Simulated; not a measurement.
# Cs2F6HK, a composed functional: a self-consistent calculation at fixed positions

Program: an electronic-structure code (development build), plane waves with its own PAW datasets. The cell is a known structure type with other elements put in, at an estimated volume, with no exact symmetry. It was generated, and needn't be a real material.

## Input

Lengths are in Å, energies in eV and positions fractional. Keys for the starting density, mixing and convergence are left out.

```yaml
crystal:
  lattice:
    - [-0.00251716, 4.54223544, 4.51760162]
    - [4.47024454, -0.00586439, 4.52094885]
    - [4.44029506, 4.51563319, 0.02408509]
  atoms:
    - { symbol: Cs, position: [0.248155, 0.245069, 0.254227] }
    - { symbol: Cs, position: [0.754896, 0.749934, 0.747576] }
    - { symbol: F, position: [0.776893, 0.217676, 0.218692] }
    - { symbol: F, position: [0.219351, 0.779422, 0.216523] }
    - { symbol: F, position: [0.224703, 0.769013, 0.785154] }
    - { symbol: F, position: [0.769569, 0.224077, 0.78646] }
    - { symbol: F, position: [0.214549, 0.220496, 0.783151] }
    - { symbol: F, position: [0.771376, 0.779789, 0.221357] }
    - { symbol: H, position: [0.997354, 0.005317, 0.996483] }
    - { symbol: K, position: [0.496444, 0.502622, 0.503461] }
kpoints:
  mp_grid: { grid: [4, 4, 4], shift: [0.5, 0.0, 0.0] }
magnetization:
  spin_polarized: false
scf:
  occupations: { method: methfessel_paxton, width: 0.1909 }
  lower_state_search: "off"
hamiltonian:
  pseudopotentials: { kind: paw }
  xc:
    exchange: { pbe: { weight: 1.0, kappa: 0.86, mu: 0.231 } }
    correlation: lyp
basis:
  ecutwfc: 420
```

## Result

- Free energy: -17778.6307 eV per cell, -1777.8631 eV per atom (its zero depends on the PAW datasets)
- Energy extrapolated to zero smearing: -17778.6127 eV per cell
- Valence electrons: 70
- k-points at the start of the run: 32
- Spin: not polarised

Electrons near each atom are the smooth valence density's integral over a sphere (radii in Å: Cs 1.40, F 0.96, H 0.66, K 1.40). The spheres may overlap, only waves up to 11 Å⁻¹ are summed, and the values aren't ionic charges.

| Atom | Electrons |
|---|---|
| Cs 1 | 6.67 |
| Cs 2 | 6.67 |
| F 3 | 6.53 |
| F 4 | 6.53 |
| F 5 | 6.53 |
| F 6 | 6.53 |
| F 7 | 6.53 |
| F 8 | 6.53 |
| H 9 | 0.25 |
| K 10 | 7.93 |

Long-wave Fourier components of the smooth valence density, as its integral over the cell times exp(-iG·r), in electrons:

| h k l | d, Å | Re | Im |
|---|---|---|---|
| 0 1 0 | 5.209 | 0.54 | 0.16 |
| 1 0 0 | 5.204 | 0.34 | 0.01 |
| 1 1 1 | 5.200 | 0.93 | 0.30 |
| 0 0 1 | 5.163 | 1.42 | 0.08 |
| 1 0 1 | 4.532 | 10.2 | 0.05 |
| 1 1 0 | 4.507 | 10.2 | 0.22 |
| 0 1 1 | 4.456 | 10.2 | -1.16 |
| 2 1 1 | 3.203 | 2.68 | -1.09 |
| 1 -1 0 | 3.189 | 2.41 | 0.58 |
| 0 1 -1 | 3.188 | 2.80 | 0.63 |
| 1 2 1 | 3.179 | 2.63 | -1.03 |
| 1 1 2 | 3.166 | 3.02 | -0.23 |
| 1 0 -1 | 3.159 | 2.59 | 0.01 |
| 2 0 1 | 2.735 | -6.81 | -0.31 |

This state isn't known to be the ground state.
